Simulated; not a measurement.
# P6N10, a composed functional: a self-consistent calculation at fixed positions

Program: an electronic-structure code (development build), plane waves with its own PAW datasets. The cell is strained, with displaced atoms. It was generated, and needn't be a real material.

## Input

Lengths are in Å, energies in eV and positions fractional. Keys for the starting density, mixing and convergence are left out.

```yaml
crystal:
  lattice:
    - [4.271256, 3.088138, 0.025853]
    - [4.158008, -2.930509, 0.030882]
    - [-0.189335, -3.003621, -8.428751]
  atoms:
    - { symbol: P, position: [0.531607, 0.468255, 0.99734] }
    - { symbol: P, position: [0.986988, 0.520159, 0.507758] }
    - { symbol: P, position: [0.034468, 0.926731, 0.700131] }
    - { symbol: P, position: [0.120822, 0.342296, 0.192692] }
    - { symbol: P, position: [0.458194, 0.078186, 0.801649] }
    - { symbol: P, position: [0.37831, 0.661663, 0.313009] }
    - { symbol: "N", position: [0.732542, 0.007275, 0.730593] }
    - { symbol: "N", position: [0.22961, 0.008385, 0.231149] }
    - { symbol: "N", position: [0.035648, 0.788277, 0.555305] }
    - { symbol: "N", position: [0.840136, 0.479298, 0.053699] }
    - { symbol: "N", position: [0.422662, 0.239952, 0.935686] }
    - { symbol: "N", position: [0.681636, 0.477416, 0.435346] }
    - { symbol: "N", position: [0.349501, 0.791783, 0.848959] }
    - { symbol: "N", position: [0.141042, 0.501253, 0.352134] }
    - { symbol: "N", position: [0.141772, 0.225708, 0.653028] }
    - { symbol: "N", position: [0.379961, 0.511864, 0.146594] }
kpoints:
  mp_grid: { grid: [4, 4, 2], shift: [0.5, 0.0, 0.0] }
magnetization:
  spin_polarized: false
scf:
  occupations: { method: fermi_dirac, width: 0.0968 }
  lower_state_search: "off"
hamiltonian:
  pseudopotentials: { kind: paw }
  xc: { exchange: { pbe: 0.88, rpbe: 0.12 }, correlation: pbe }
basis:
  ecutwfc: 420
```

## Result

- Free energy: -8380.5726 eV per cell, -523.7858 eV per atom (its zero depends on the PAW datasets)
- Energy extrapolated to zero smearing: -8380.5726 eV per cell
- Valence electrons: 80
- k-points at the start of the run: 16
- Spin: not polarised

Electrons near each atom are the smooth valence density's integral over a sphere (radii in Å: P 1.39, N 1.02). The spheres may overlap, only waves up to 11 Å⁻¹ are summed, and the values aren't ionic charges.

| Atom | Electrons |
|---|---|
| P 1 | 7.31 |
| P 2 | 7.27 |
| P 3 | 7.21 |
| P 4 | 7.18 |
| P 5 | 7.15 |
| P 6 | 7.00 |
| N 7 | 5.24 |
| N 8 | 5.35 |
| N 9 | 5.40 |
| N 10 | 5.36 |
| N 11 | 5.40 |
| N 12 | 5.24 |
| N 13 | 5.31 |
| N 14 | 5.26 |
| N 15 | 5.38 |
| N 16 | 5.18 |

Long-wave Fourier components of the smooth valence density, as its integral over the cell times exp(-iG·r), in electrons:

| h k l | d, Å | Re | Im |
|---|---|---|---|
| 0 0 1 | 8.430 | 0.01 | 0.59 |
| 1 0 -1 | 4.795 | -9.54 | -1.24 |
| 1 0 0 | 4.765 | 0.87 | -13.2 |
| 0 1 0 | 4.644 | -9.05 | -1.75 |
| 0 1 1 | 4.608 | -0.30 | 12.9 |
| 0 0 2 | 4.215 | -3.64 | -1.28 |
| 1 1 0 | 4.211 | 0.70 | -0.35 |
| 1 1 -1 | 3.802 | 6.47 | -0.32 |
| 1 0 -2 | 3.751 | -0.04 | 22.8 |
| 1 1 1 | 3.734 | -5.04 | -3.85 |
| 1 0 1 | 3.708 | -19.3 | -2.21 |
| 0 1 -1 | 3.681 | -0.70 | -22.0 |
| 0 1 2 | 3.629 | -19.3 | -2.34 |
| 1 1 -2 | 3.013 | 0.42 | 0.45 |

This state isn't known to be the ground state.
